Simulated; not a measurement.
# W2Ru6, a composed functional: a self-consistent calculation at fixed positions

Program: an electronic-structure code (development build), plane waves with its own PAW datasets. The cell is a known structure type with other elements put in, at an estimated volume. It was generated, and needn't be a real material.

## Input

Lengths are in Å, energies in eV and positions fractional. Keys for the starting density, mixing and convergence are left out.

```yaml
crystal:
  lattice:
    - [2.738858, 4.743836, 0.0]
    - [-2.738858, 4.743836, 0.0]
    - [0.0, 0.0, 4.367314]
  atoms:
    - { symbol: W, position: [0.3333, 0.3334, 0.25] }
    - { symbol: W, position: [0.6666, 0.6667, 0.75] }
    - { symbol: Ru, position: [0.833, 0.833, 0.25] }
    - { symbol: Ru, position: [0.167, 0.666, 0.75] }
    - { symbol: Ru, position: [0.334, 0.833, 0.25] }
    - { symbol: Ru, position: [0.167, 0.167, 0.75] }
    - { symbol: Ru, position: [0.833, 0.334, 0.25] }
    - { symbol: Ru, position: [0.666, 0.167, 0.75] }
kpoints:
  mp_grid: { grid: [2, 2, 3], shift: [0, 0, 0] }
magnetization:
  spin_polarized: false
scf:
  occupations: { method: fermi_dirac, width: 0.0361 }
hamiltonian:
  pseudopotentials: { kind: paw }
  xc:
    exchange: pbe
    correlation: pbe
    exx: { coeff: 0.405, omega: 0.334 }
basis:
  ecutwfc: 420
```

## Result

The hybrid ran on the mesh above. Its free energy and density were then corrected to a 4×4×4 mesh, by adding the change that a PBE run showed between the two meshes.

- Free energy: -56062.3210 eV per cell, -7007.7901 eV per atom (its zero depends on the PAW datasets)
- Valence electrons: 124
- k-points at the start of the run: 6
- Spin: not polarised

Electrons near each atom are the smooth valence density's integral over a sphere (radii in Å: W 1.40, Ru 1.40). The spheres may overlap, only waves up to 11 Å⁻¹ are summed, and the values aren't ionic charges.

| Atom | Electrons |
|---|---|
| W 1 | 12.52 |
| W 2 | 12.52 |
| Ru 3 | 15.46 |
| Ru 4 | 15.46 |
| Ru 5 | 15.46 |
| Ru 6 | 15.46 |
| Ru 7 | 15.46 |
| Ru 8 | 15.46 |

Long-wave Fourier components of the smooth valence density, as its integral over the cell times exp(-iG·r), in electrons:

| h k l | d, Å | Re | Im |
|---|---|---|---|
| 0 1 0 | 4.744 | 2.16 | 0.00 |
| 1 0 0 | 4.744 | 2.16 | 0.00 |
| 1 1 0 | 4.744 | 2.16 | 0.00 |
| 0 1 1 | 3.213 | 4.31 | 0.00 |
| 0 1 -1 | 3.213 | -4.31 | 0.00 |
| 1 0 1 | 3.213 | 4.31 | 0.00 |
| 1 0 -1 | 3.213 | -4.31 | 0.00 |
| 1 1 1 | 3.213 | -4.31 | 0.00 |
| 1 1 -1 | 3.213 | 4.31 | 0.00 |
| 1 -1 0 | 2.739 | -4.65 | 0.01 |
| 1 2 0 | 2.739 | -4.65 | 0.00 |
| 2 1 0 | 2.739 | -4.65 | 0.00 |
| 0 2 0 | 2.372 | -27.3 | 0.00 |
| 2 0 0 | 2.372 | -27.3 | 0.00 |

This state isn't known to be the ground state.
